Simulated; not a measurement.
# Te4Be2Cd, PBE: a self-consistent calculation at fixed positions

Program: an electronic-structure code (development build), plane waves with its own PAW datasets. The cell is a crystal's, with a point defect. It was generated, and needn't be a real material.

## Input

Lengths are in Å, energies in eV and positions fractional. Keys for the starting density, mixing and convergence are left out.

```yaml
crystal:
  lattice:
    - [0.013475, 5.852475, 0.029191]
    - [5.857524, 0.013475, -0.003026]
    - [2.938573, 2.903327, -5.936266]
  atoms:
    - { symbol: Te, position: [0.376475, 0.353565, 0.725761] }
    - { symbol: Te, position: [0.629149, 0.135307, 0.234611] }
    - { symbol: Be, position: [0.870747, 0.886681, 0.742234] }
    - { symbol: Te, position: [0.130862, 0.629512, 0.269912] }
    - { symbol: Cd, position: [0.980357, 0.999483, 0.010634] }
    - { symbol: Be, position: [0.73322, 0.228631, 0.521977] }
    - { symbol: Te, position: [0.4628, 0.505142, 0.027113] }
kpoints:
  mp_grid: { grid: [4, 4, 3], shift: [0.5, 0.0, 0.0] }
magnetization:
  spin_polarized: false
scf:
  occupations: { method: fermi_dirac }
  lower_state_search: "off"
hamiltonian:
  pseudopotentials: { kind: paw }
  xc: pbe
basis:
  ecutwfc: 420
```

## Result

- Free energy: -36354.0025 eV per cell, -5193.4289 eV per atom (its zero depends on the PAW datasets)
- Energy extrapolated to zero smearing: -36353.9493 eV per cell
- Valence electrons: 88
- k-points at the start of the run: 24
- Spin: not polarised

Electrons near each atom are the smooth valence density's integral over a sphere (radii in Å: Te 1.40, Be 1.31, Cd 1.40). The spheres may overlap, only waves up to 11 Å⁻¹ are summed, and the values aren't ionic charges.

| Atom | Electrons |
|---|---|
| Te 1 | 14.23 |
| Te 2 | 14.34 |
| Be 3 | 1.34 |
| Te 4 | 14.33 |
| Cd 5 | 19.09 |
| Be 6 | 1.64 |
| Te 7 | 14.39 |

Long-wave Fourier components of the smooth valence density, as its integral over the cell times exp(-iG·r), in electrons:

| h k l | d, Å | Re | Im |
|---|---|---|---|
| 0 0 1 | 5.949 | 27.1 | -15.5 |
| 1 0 0 | 5.272 | -4.31 | -7.99 |
| 0 1 1 | 5.257 | 16.8 | -4.28 |
| 0 1 0 | 5.253 | -2.79 | -10.8 |
| 1 0 1 | 5.231 | 11.7 | -5.91 |
| 1 1 1 | 4.150 | 37.5 | -4.11 |
| 1 -1 0 | 4.130 | 15.1 | 3.22 |
| 1 1 0 | 3.414 | 25.6 | 35.7 |
| 1 -1 -1 | 3.405 | 22.1 | -24.4 |
| 1 1 2 | 3.393 | 27.6 | -31.8 |
| 1 -1 1 | 3.381 | 25.0 | 33.0 |
| 1 0 -1 | 3.299 | -2.00 | 7.58 |
| 0 1 2 | 3.286 | 4.48 | 7.73 |
| 0 1 -1 | 3.283 | -0.96 | 5.11 |

This state isn't known to be the ground state.
